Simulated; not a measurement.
# Bi4Fe4, r2SCAN: a self-consistent calculation at fixed positions

Program: an electronic-structure code (development build), plane waves with its own PAW datasets. The cell is a known structure type with other elements put in, at an estimated volume. It was generated, and needn't be a real material.

## Input

Lengths are in Å, energies in eV and positions fractional. Keys for the starting density, mixing and convergence are left out.

```yaml
crystal:
  lattice:
    - [6.74306952, 0.0, 0.0]
    - [0.0, 6.60603653, 0.0]
    - [0.0, 0.0, 3.60607146]
  atoms:
    - { symbol: Bi, position: [0.184, 0.01, 0.25] }
    - { symbol: Bi, position: [0.816, 0.99, 0.75] }
    - { symbol: Bi, position: [0.684, 0.49, 0.75] }
    - { symbol: Bi, position: [0.316, 0.51, 0.25] }
    - { symbol: Fe, position: [0.59, 0.195, 0.25] }
    - { symbol: Fe, position: [0.41, 0.805, 0.75] }
    - { symbol: Fe, position: [0.09, 0.305, 0.75] }
    - { symbol: Fe, position: [0.91, 0.695, 0.25] }
kpoints:
  mp_grid: { grid: [3, 3, 5], shift: [0.0, 0.5, 0.5] }
magnetization:
  spin_polarized: false
scf:
  occupations: { method: fermi_dirac, width: 0.011 }
  lower_state_search: "off"
hamiltonian:
  pseudopotentials: { kind: paw }
  xc: r2scan
basis:
  ecutwfc: 500
```

## Result

- Free energy: -67576.1939 eV per cell, -8447.0242 eV per atom (its zero depends on the PAW datasets)
- Energy extrapolated to zero smearing: -67576.1910 eV per cell
- Valence electrons: 124
- k-points at the start of the run: 12
- Spin: not polarised

Electrons near each atom are the smooth valence density's integral over a sphere (radii in Å: Bi 1.40, Fe 1.40). The spheres may overlap, only waves up to 11 Å⁻¹ are summed, and the values aren't ionic charges.

| Atom | Electrons |
|---|---|
| Bi 1 | 13.02 |
| Bi 2 | 13.02 |
| Bi 3 | 13.02 |
| Bi 4 | 13.02 |
| Fe 5 | 15.49 |
| Fe 6 | 15.49 |
| Fe 7 | 15.49 |
| Fe 8 | 15.49 |

Long-wave Fourier components of the smooth valence density, as its integral over the cell times exp(-iG·r), in electrons:

| h k l | d, Å | Re | Im |
|---|---|---|---|
| 1 1 0 | 4.719 | 2.27 | 0.00 |
| 1 -1 0 | 4.719 | 2.27 | 0.00 |
| 2 0 0 | 3.372 | -3.20 | 0.00 |
| 0 2 0 | 3.303 | -2.85 | 0.00 |
| 1 0 1 | 3.180 | -5.25 | 0.00 |
| 1 0 -1 | 3.180 | 5.25 | 0.00 |
| 2 1 0 | 3.003 | -40.6 | 0.00 |
| 2 -1 0 | 3.003 | 40.6 | 0.00 |
| 1 2 0 | 2.966 | 12.0 | 0.00 |
| 1 -2 0 | 2.966 | -12.0 | 0.00 |
| 1 1 1 | 2.865 | 34.7 | 0.00 |
| 1 1 -1 | 2.865 | -34.7 | 0.00 |
| 1 -1 1 | 2.865 | -34.7 | 0.00 |
| 1 -1 -1 | 2.865 | 34.7 | 0.00 |

This state isn't known to be the ground state.
